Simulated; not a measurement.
# K2TbF6Li, PBE: a self-consistent calculation at fixed positions

Program: an electronic-structure code (development build), plane waves with its own PAW datasets. The cell is a known structure type with other elements put in, at an estimated volume. It was generated, and needn't be a real material.

## Input

Lengths are in Å, energies in eV and positions fractional. Keys for the starting density, mixing and convergence are left out.

```yaml
crystal:
  lattice:
    - [0.0, 4.18015165, 4.18015165]
    - [4.18015165, 0.0, 4.18015165]
    - [4.18015165, 4.18015165, 0.0]
  atoms:
    - { symbol: K, position: [0.25, 0.25, 0.25] }
    - { symbol: K, position: [0.75, 0.75, 0.75] }
    - { symbol: Tb, position: [0.0, 0.0, 0.0] }
    - { symbol: F, position: [0.7658, 0.2342, 0.2342] }
    - { symbol: F, position: [0.2342, 0.7658, 0.2342] }
    - { symbol: F, position: [0.2342, 0.7658, 0.7658] }
    - { symbol: F, position: [0.7658, 0.2342, 0.7658] }
    - { symbol: F, position: [0.2342, 0.2342, 0.7658] }
    - { symbol: F, position: [0.7658, 0.7658, 0.2342] }
    - { symbol: Li, position: [0.5, 0.5, 0.5] }
kpoints:
  mp_grid: { grid: [4, 4, 4], shift: [0.0, 0.0, 0.0] }
magnetization:
  spin_polarized: true
scf:
  occupations: { method: methfessel_paxton, width: 0.0123 }
hamiltonian:
  pseudopotentials: { kind: paw }
  xc: pbe
basis:
  ecutwfc: 420
```

## Result

- Free energy: -18087.0204 eV per cell, -1808.7020 eV per atom (its zero depends on the PAW datasets)
- Energy extrapolated to zero smearing: -18087.0204 eV per cell
- Valence electrons: 82
- k-points at the start of the run: 8
- Spin: collinear
- Total spin moment of the cell: about 6.0 μB

Electrons near each atom are the smooth valence density's integral over a sphere (radii in Å: K 1.40, Tb 1.40, F 0.96, Li 1.40). The spheres may overlap, only waves up to 11 Å⁻¹ are summed, and the values aren't ionic charges. The spin moments are the program's own, from other spheres that don't overlap.

| Atom | Electrons | Spin moment, μB |
|---|---|---|
| K 1 | 7.81 | 0.00 |
| K 2 | 7.81 | 0.00 |
| Tb 3 | 18.23 | 5.67 |
| F 4 | 6.79 | 0.02 |
| F 5 | 6.79 | 0.02 |
| F 6 | 6.79 | 0.02 |
| F 7 | 6.79 | 0.02 |
| F 8 | 6.79 | 0.02 |
| F 9 | 6.79 | 0.02 |
| Li 10 | 2.68 | 0.00 |

Long-wave Fourier components of the smooth valence density, as its integral over the cell times exp(-iG·r), in electrons:

| h k l | d, Å | Re | Im |
|---|---|---|---|
| 0 0 1 | 4.827 | 16.7 | 0.00 |
| 0 1 0 | 4.827 | 16.7 | 0.00 |
| 1 0 0 | 4.827 | 16.7 | 0.00 |
| 1 1 1 | 4.827 | 16.7 | 0.00 |
| 0 1 1 | 4.180 | 16.4 | 0.00 |
| 1 0 1 | 4.180 | 16.4 | 0.00 |
| 1 1 0 | 4.180 | 16.4 | 0.00 |
| 0 1 -1 | 2.956 | 12.7 | 0.00 |
| 1 0 -1 | 2.956 | 12.7 | 0.00 |
| 1 1 2 | 2.956 | 12.7 | 0.00 |
| 1 2 1 | 2.956 | 12.7 | 0.00 |
| 1 -1 0 | 2.956 | 12.7 | 0.00 |
| 2 1 1 | 2.956 | 12.7 | 0.00 |
| 0 1 2 | 2.521 | 7.43 | 0.00 |

This state isn't known to be the ground state. An open f shell has many self-consistent states, and a run often ends in a higher one.
